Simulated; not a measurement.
# Se2Na2Pd2, r2SCAN: a self-consistent calculation at fixed positions

Program: an electronic-structure code (development build), plane waves with its own PAW datasets. The cell is a known structure type with other elements put in, at an estimated volume. It was generated, and needn't be a real material.

## Input

Lengths are in Å, energies in eV and positions fractional. Keys for the starting density, mixing and convergence are left out.

```yaml
crystal:
  lattice:
    - [4.100609, 0.0, 0.0]
    - [0.0, 4.100609, 0.0]
    - [0.0, 0.0, 6.821012]
  atoms:
    - { symbol: Se, position: [0.25, 0.25, 0.723] }
    - { symbol: Se, position: [0.75, 0.75, 0.277] }
    - { symbol: Na, position: [0.25, 0.25, 0.151] }
    - { symbol: Na, position: [0.75, 0.75, 0.849] }
    - { symbol: Pd, position: [0.75, 0.25, 0.5] }
    - { symbol: Pd, position: [0.25, 0.75, 0.5] }
kpoints:
  mp_grid: { grid: [5, 5, 3], shift: [0.5, 0.5, 0.0] }
magnetization:
  spin_polarized: false
scf:
  occupations: { method: fermi_dirac }
  lower_state_search: "off"
hamiltonian:
  pseudopotentials: { kind: paw }
  xc: r2scan
basis:
  ecutwfc: 500
```

## Result

- Free energy: -27908.5534 eV per cell, -4651.4256 eV per atom (its zero depends on the PAW datasets)
- Energy extrapolated to zero smearing: -27908.4712 eV per cell
- Valence electrons: 86
- k-points at the start of the run: 12
- Spin: not polarised

Electrons near each atom are the smooth valence density's integral over a sphere (radii in Å: Se 1.40, Na 1.40, Pd 1.40). The spheres may overlap, only waves up to 11 Å⁻¹ are summed, and the values aren't ionic charges.

| Atom | Electrons |
|---|---|
| Se 1 | 15.19 |
| Se 2 | 15.19 |
| Na 3 | 8.32 |
| Na 4 | 8.32 |
| Pd 5 | 17.45 |
| Pd 6 | 17.45 |

Long-wave Fourier components of the smooth valence density, as its integral over the cell times exp(-iG·r), in electrons:

| h k l | d, Å | Re | Im |
|---|---|---|---|
| 0 0 1 | 6.821 | -28.2 | 0.00 |
| 0 1 1 | 3.514 | 12.1 | 0.00 |
| 0 1 -1 | 3.514 | -12.1 | 0.00 |
| 1 0 1 | 3.514 | 12.1 | 0.00 |
| 1 0 -1 | 3.514 | -12.1 | 0.00 |
| 0 0 2 | 3.410 | -1.18 | 0.00 |
| 1 1 0 | 2.900 | -11.7 | 0.00 |
| 1 -1 0 | 2.900 | 11.7 | 0.00 |
| 1 1 1 | 2.668 | -25.2 | 0.00 |
| 1 1 -1 | 2.668 | -25.2 | 0.00 |
| 1 -1 1 | 2.668 | 25.2 | 0.00 |
| 1 -1 -1 | 2.668 | 25.2 | 0.00 |
| 0 1 2 | 2.622 | -18.3 | 0.00 |
| 0 1 -2 | 2.622 | 18.3 | 0.00 |

This state isn't known to be the ground state.
